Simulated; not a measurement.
# Au3Gd3In3, PBE +U: a self-consistent calculation at fixed positions

Program: an electronic-structure code (development build), plane waves with its own PAW datasets. The cell is strained, with displaced atoms. It was generated, and needn't be a real material.

## Input

Lengths are in Å, energies in eV and positions fractional. Keys for the starting density, mixing and convergence are left out.

```yaml
crystal:
  lattice:
    - [7.788305, 0.0036, 0.010339]
    - [-3.891035, 6.679569, 0.020771]
    - [0.005344, 0.015483, 3.984358]
  atoms:
    - { symbol: Au, position: [0.998431, 0.99813, 0.489365] }
    - { symbol: Au, position: [0.344493, 0.666497, 0.010153] }
    - { symbol: Au, position: [0.660745, 0.326856, 0.011104] }
    - { symbol: Gd, position: [0.601877, 0.000271, 0.513704] }
    - { symbol: Gd, position: [0.408806, 0.404526, 0.500052] }
    - { symbol: Gd, position: [0.998975, 0.595085, 0.484735] }
    - { symbol: In, position: [0.25692, 0.000801, 0.000276] }
    - { symbol: In, position: [0.752562, 0.750545, 0.003359] }
    - { symbol: In, position: [0.9983, 0.259713, 0.990418] }
kpoints:
  mp_grid: { grid: [3, 3, 5], shift: [0.5, 0.5, 0.5] }
magnetization:
  spin_polarized: false
scf:
  occupations: { method: fermi_dirac, width: 0.0373 }
hamiltonian:
  pseudopotentials: { kind: paw }
  xc: pbe
  hubbard:
    projectors: all-electron-ortho-atomic
    sites: [{ species: Gd, l: f, u_eff: 7.06 }]
basis:
  ecutwfc: 420
```

## Result

- Free energy: -84219.1679 eV per cell, -9357.6853 eV per atom (its zero depends on the PAW datasets)
- Energy extrapolated to zero smearing: -84219.1527 eV per cell
- Valence electrons: 150
- k-points at the start of the run: 23
- Spin: not polarised

Electrons near each atom are the smooth valence density's integral over a sphere (radii in Å: Au 1.40, Gd 1.40, In 1.40). The spheres may overlap, only waves up to 11 Å⁻¹ are summed, and the values aren't ionic charges.

| Atom | Electrons |
|---|---|
| Au 1 | 18.01 |
| Au 2 | 17.93 |
| Au 3 | 17.94 |
| Gd 4 | 16.01 |
| Gd 5 | 16.00 |
| Gd 6 | 15.99 |
| In 7 | 11.55 |
| In 8 | 11.58 |
| In 9 | 11.55 |

Eigenvalues of the Hubbard occupation matrices (for one spin):

- Gd 4 4f: 0.00 0.00 0.00 0.98 0.98 0.98 0.98
- Gd 5 4f: 0.00 0.00 0.00 0.98 0.98 0.98 0.99
- Gd 6 4f: 0.00 0.00 0.00 0.98 0.98 0.98 0.98

Long-wave Fourier components of the smooth valence density, as its integral over the cell times exp(-iG·r), in electrons:

| h k l | d, Å | Re | Im |
|---|---|---|---|
| 1 0 0 | 6.731 | -0.62 | 1.59 |
| 1 -1 0 | 6.726 | 1.27 | 0.42 |
| 0 1 0 | 6.681 | 1.04 | -0.24 |
| 0 0 1 | 3.984 | 3.47 | -2.66 |
| 2 -1 0 | 3.894 | 14.8 | -8.56 |
| 1 1 0 | 3.868 | 16.2 | 8.84 |
| 1 -2 0 | 3.865 | 16.7 | 5.61 |
| 1 0 1 | 3.438 | -11.9 | -1.86 |
| 0 1 1 | 3.434 | -8.75 | 1.54 |
| 1 -1 -1 | 3.430 | -8.69 | 0.47 |
| 1 -1 1 | 3.426 | -12.3 | 0.18 |
| 1 0 -1 | 3.419 | -11.1 | 0.86 |
| 0 1 -1 | 3.410 | -11.2 | -2.20 |
| 2 0 0 | 3.366 | 14.0 | 1.37 |

This state isn't known to be the ground state.
